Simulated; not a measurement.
# F6In2, PBE: a self-consistent calculation at fixed positions

Program: an electronic-structure code (development build), plane waves with its own PAW datasets. The cell is a slab in vacuum. It was generated, and needn't be a real material.

## Input

Lengths are in Å, energies in eV and positions fractional. Keys for the starting density, mixing and convergence are left out.

```yaml
crystal:
  lattice:
    - [7.703137, 0.0, 0.0]
    - [1.422218, -4.467046, 0.0]
    - [0.0, 0.0, 20.27758051]
  atoms:
    - { symbol: F, position: [0.674667, 0.418334, 0.54992951] }
    - { symbol: F, position: [0.729955, 0.252975, 0.43487027] }
    - { symbol: F, position: [0.693676, 0.900946, 0.51680808] }
    - { symbol: F, position: [0.24065, 0.207, 0.41918216] }
    - { symbol: F, position: [0.182434, 0.369769, 0.53411031] }
    - { symbol: F, position: [0.224872, 0.712569, 0.45345491] }
    - { symbol: In, position: [0.901248, 0.591467, 0.58081784] }
    - { symbol: In, position: [0.45134, 0.317226, 0.48481688] }
kpoints:
  mp_grid: { grid: [3, 4, 1], shift: [0.5, 0.0, 0.0] }
magnetization:
  spin_polarized: false
scf:
  occupations: { method: fermi_dirac, width: 0.0622 }
  lower_state_search: "off"
hamiltonian:
  pseudopotentials: { kind: paw }
  xc: pbe
efield:
  axis: 3
  dipole_correction: true
basis:
  ecutwfc: 420
```

## Result

- Free energy: -16039.5277 eV per cell, -2004.9410 eV per atom (its zero depends on the PAW datasets)
- Energy extrapolated to zero smearing: -16039.4632 eV per cell
- Valence electrons: 68
- k-points at the start of the run: 7
- Spin: not polarised

Electrons near each atom are the smooth valence density's integral over a sphere (radii in Å: F 0.96, In 1.40). The spheres may overlap, only waves up to 11 Å⁻¹ are summed, and the values aren't ionic charges.

| Atom | Electrons |
|---|---|
| F 1 | 6.63 |
| F 2 | 6.48 |
| F 3 | 6.61 |
| F 4 | 6.46 |
| F 5 | 6.61 |
| F 6 | 6.49 |
| In 7 | 11.13 |
| In 8 | 11.04 |

Long-wave Fourier components of the smooth valence density, as its integral over the cell times exp(-iG·r), in electrons:

| h k l | d, Å | Re | Im |
|---|---|---|---|
| 0 0 1 | 20.278 | -63.4 | 0.98 |
| 0 0 2 | 10.139 | 50.9 | -1.49 |
| 1 0 0 | 7.340 | -3.49 | 2.75 |
| 1 0 1 | 6.902 | -2.73 | 2.25 |
| 1 0 -1 | 6.902 | 11.7 | -6.87 |
| 0 0 3 | 6.759 | -33.8 | 1.40 |
| 1 0 2 | 5.946 | 5.57 | -6.64 |
| 1 0 -2 | 5.946 | -19.6 | 8.91 |
| 0 0 4 | 5.069 | 16.1 | -0.99 |
| 1 0 3 | 4.972 | -4.91 | 9.22 |
| 1 0 -3 | 4.972 | 25.1 | -8.49 |
| 0 1 0 | 4.467 | -16.6 | -13.7 |
| 1 1 0 | 4.465 | -8.27 | 12.1 |
| 0 1 1 | 4.362 | 9.78 | 7.02 |

This state isn't known to be the ground state.
